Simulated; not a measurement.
# Sn4Fe2, a composed functional: a self-consistent calculation at fixed positions

Program: an electronic-structure code (development build), plane waves with its own PAW datasets. The cell matches entry 1538364 of the Crystallography Open Database, at 1.001 times its volume per atom.

## Input

Lengths are in Å, energies in eV and positions fractional. Keys for the starting density, mixing and convergence are left out.

```yaml
crystal:
  lattice:
    - [-3.2614232, 3.2614232, 2.65715952]
    - [3.2614232, -3.2614232, 2.65715952]
    - [3.2614232, 3.2614232, -2.65715952]
  atoms:
    - { symbol: Sn, position: [0.66, 0.16, 0.82] }
    - { symbol: Sn, position: [0.16, 0.34, 0.5] }
    - { symbol: Sn, position: [0.34, 0.84, 0.18] }
    - { symbol: Sn, position: [0.84, 0.66, 0.5] }
    - { symbol: Fe, position: [0.25, 0.25, 0.0] }
    - { symbol: Fe, position: [0.75, 0.75, 0.0] }
kpoints:
  mp_grid: { grid: [5, 5, 4], shift: [0.0, 0.0, 0.0] }
magnetization:
  spin_polarized: false
scf:
  occupations: { method: fermi_dirac }
  lower_state_search: "off"
hamiltonian:
  pseudopotentials: { kind: paw }
  xc:
    exchange: { pbe: { weight: 1.0, kappa: 1.021, mu: 0.1384 } }
    correlation: lda
basis:
  ecutwfc: 420
```

## Result

- Free energy: -33004.5866 eV per cell, -5500.7644 eV per atom (its zero depends on the PAW datasets)
- Energy extrapolated to zero smearing: -33004.4549 eV per cell
- Valence electrons: 88
- k-points at the start of the run: 33
- Spin: not polarised

Electrons near each atom are the smooth valence density's integral over a sphere (radii in Å: Sn 1.40, Fe 1.40). The spheres may overlap, only waves up to 11 Å⁻¹ are summed, and the values aren't ionic charges.

| Atom | Electrons |
|---|---|
| Sn 1 | 12.33 |
| Sn 2 | 12.33 |
| Sn 3 | 12.33 |
| Sn 4 | 12.33 |
| Fe 5 | 15.73 |
| Fe 6 | 15.73 |

Long-wave Fourier components of the smooth valence density, as its integral over the cell times exp(-iG·r), in electrons:

| h k l | d, Å | Re | Im |
|---|---|---|---|
| 1 -1 0 | 4.612 | 15.2 | 0.00 |
| 0 0 1 | 4.612 | 15.2 | 0.00 |
| 1 -1 -1 | 3.261 | 9.27 | 0.00 |
| 1 -1 1 | 3.261 | 9.27 | 0.00 |
| 1 1 -1 | 2.657 | 7.88 | 0.00 |
| 0 1 1 | 2.557 | 21.4 | 0.00 |
| 0 1 -2 | 2.557 | -21.4 | 0.00 |
| 1 0 -2 | 2.557 | 21.4 | 0.00 |
| 1 -2 0 | 2.557 | -21.4 | 0.00 |
| 1 -2 1 | 2.557 | 21.4 | 0.00 |
| 2 -1 0 | 2.557 | 21.4 | 0.00 |
| 2 -1 -1 | 2.557 | -21.4 | 0.00 |
| 1 0 1 | 2.557 | -21.4 | 0.00 |
| 2 -2 0 | 2.306 | 23.6 | 0.00 |

This state isn't known to be the ground state.
